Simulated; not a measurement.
# Ba2BiInO6, a composed functional: a self-consistent calculation at fixed positions

Program: an electronic-structure code (development build), plane waves with its own PAW datasets. The cell is a known structure type with other elements put in, at an estimated volume. It was generated, and needn't be a real material.

## Input

Lengths are in Å, energies in eV and positions fractional. Keys for the starting density, mixing and convergence are left out.

```yaml
crystal:
  lattice:
    - [3.009369, 1.737458, 4.895846]
    - [-3.009369, 1.737458, 4.895846]
    - [0.0, -3.474917, 4.895846]
  atoms:
    - { symbol: Ba, position: [0.2511, 0.2511, 0.2511] }
    - { symbol: Ba, position: [0.7489, 0.7489, 0.7489] }
    - { symbol: Bi, position: [0.0, 0.0, 0.0] }
    - { symbol: In, position: [0.5, 0.5, 0.5] }
    - { symbol: O, position: [0.76354, 0.69998, 0.26791] }
    - { symbol: O, position: [0.26791, 0.76354, 0.69998] }
    - { symbol: O, position: [0.69998, 0.26791, 0.76354] }
    - { symbol: O, position: [0.23646, 0.30002, 0.73209] }
    - { symbol: O, position: [0.73209, 0.23646, 0.30002] }
    - { symbol: O, position: [0.30002, 0.73209, 0.23646] }
kpoints:
  mp_grid: { grid: [2, 2, 2], shift: [0, 0, 0] }
magnetization:
  spin_polarized: false
scf:
  occupations: { method: fermi_dirac, width: 0.016 }
hamiltonian:
  pseudopotentials: { kind: paw }
  xc: { preset: r2scan0, exx: 0.383 }
basis:
  ecutwfc: 500
```

## Result

The hybrid ran on the mesh above. Its free energy and density were then corrected to a 4×4×4 mesh, by adding the change that an r2SCAN run showed between the two meshes.

- Free energy: -33357.8158 eV per cell, -3335.7816 eV per atom (its zero depends on the PAW datasets)
- Valence electrons: 84
- k-points at the start of the run: 4
- Spin: not polarised

Electrons near each atom are the smooth valence density's integral over a sphere (radii in Å: Ba 1.40, Bi 1.40, In 1.40, O 0.95). The spheres may overlap, only waves up to 11 Å⁻¹ are summed, and the values aren't ionic charges.

| Atom | Electrons |
|---|---|
| Ba 1 | 7.32 |
| Ba 2 | 7.32 |
| Bi 3 | 12.59 |
| In 4 | 12.52 |
| O 5 | 5.71 |
| O 6 | 5.71 |
| O 7 | 5.71 |
| O 8 | 5.71 |
| O 9 | 5.71 |
| O 10 | 5.71 |

Long-wave Fourier components of the smooth valence density, as its integral over the cell times exp(-iG·r), in electrons:

| h k l | d, Å | Re | Im |
|---|---|---|---|
| 0 0 1 | 4.912 | -2.79 | 0.00 |
| 0 1 0 | 4.912 | -2.79 | 0.00 |
| 1 0 0 | 4.912 | -2.79 | 0.00 |
| 1 1 1 | 4.896 | -2.59 | 0.00 |
| 0 1 1 | 4.250 | 19.2 | 0.00 |
| 1 1 0 | 4.250 | 19.2 | 0.00 |
| 1 0 1 | 4.250 | 19.2 | 0.00 |
| 1 0 -1 | 3.009 | 13.0 | 0.00 |
| 1 -1 0 | 3.009 | 13.0 | 0.00 |
| 0 1 -1 | 3.009 | 13.0 | 0.00 |
| 1 2 1 | 3.002 | 13.7 | 0.00 |
| 1 1 2 | 3.002 | 13.7 | 0.00 |
| 2 1 1 | 3.002 | 13.7 | 0.00 |
| 1 -1 -1 | 2.566 | 1.02 | 0.00 |

This state isn't known to be the ground state.
